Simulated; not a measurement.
# Ga2Pt2Mn2, PBE: a self-consistent calculation at fixed positions

Program: an electronic-structure code (development build), plane waves with its own PAW datasets. The cell matches entry 1523336 of the Crystallography Open Database, at 1.002 times its volume per atom.

## Input

Lengths are in Å, energies in eV and positions fractional. Keys for the starting density, mixing and convergence are left out.

```yaml
crystal:
  lattice:
    - [4.331007, 0.0, 0.0]
    - [-2.165503, 3.750764, 0.0]
    - [0.0, 0.0, 5.579874]
  atoms:
    - { symbol: Ga, position: [0.3333, 0.6667, 0.75] }
    - { symbol: Ga, position: [0.6666, 0.3333, 0.25] }
    - { symbol: Pt, position: [0.3333, 0.6667, 0.25] }
    - { symbol: Pt, position: [0.6666, 0.3333, 0.75] }
    - { symbol: Mn, position: [0.0, 0.0, 0.0] }
    - { symbol: Mn, position: [0.0, 0.0, 0.5] }
kpoints:
  mp_grid: { grid: [5, 5, 3], shift: [0.0, 0.0, 0.5] }
magnetization:
  spin_polarized: false
scf:
  occupations: { method: fermi_dirac }
  lower_state_search: "off"
hamiltonian:
  pseudopotentials: { kind: paw }
  xc: pbe
basis:
  ecutwfc: 420
```

## Result

- Free energy: -40410.0026 eV per cell, -6735.0004 eV per atom (its zero depends on the PAW datasets)
- Energy extrapolated to zero smearing: -40409.7888 eV per cell
- Valence electrons: 92
- k-points at the start of the run: 18
- Spin: not polarised

Electrons near each atom are the smooth valence density's integral over a sphere (radii in Å: Ga 1.40, Pt 1.40, Mn 1.40). The spheres may overlap, only waves up to 11 Å⁻¹ are summed, and the values aren't ionic charges.

| Atom | Electrons |
|---|---|
| Ga 1 | 12.33 |
| Ga 2 | 12.33 |
| Pt 3 | 17.07 |
| Pt 4 | 17.07 |
| Mn 5 | 14.24 |
| Mn 6 | 14.24 |

Long-wave Fourier components of the smooth valence density, as its integral over the cell times exp(-iG·r), in electrons:

| h k l | d, Å | Re | Im |
|---|---|---|---|
| 0 1 0 | 3.751 | 0.41 | 0.00 |
| 1 0 0 | 3.751 | 0.40 | -0.01 |
| 1 -1 0 | 3.751 | 0.40 | -0.01 |
| 0 1 1 | 3.113 | 3.41 | 0.00 |
| 0 1 -1 | 3.113 | -3.41 | 0.00 |
| 1 0 1 | 3.113 | -3.41 | 0.00 |
| 1 0 -1 | 3.113 | 3.41 | 0.00 |
| 1 -1 1 | 3.113 | 3.41 | 0.00 |
| 1 -1 -1 | 3.113 | -3.41 | 0.00 |
| 0 0 2 | 2.790 | -17.9 | 0.00 |
| 0 1 2 | 2.239 | 31.7 | 0.00 |
| 0 1 -2 | 2.239 | 31.7 | 0.00 |
| 1 0 2 | 2.239 | 31.7 | 0.00 |
| 1 0 -2 | 2.239 | 31.7 | 0.00 |

This state isn't known to be the ground state.
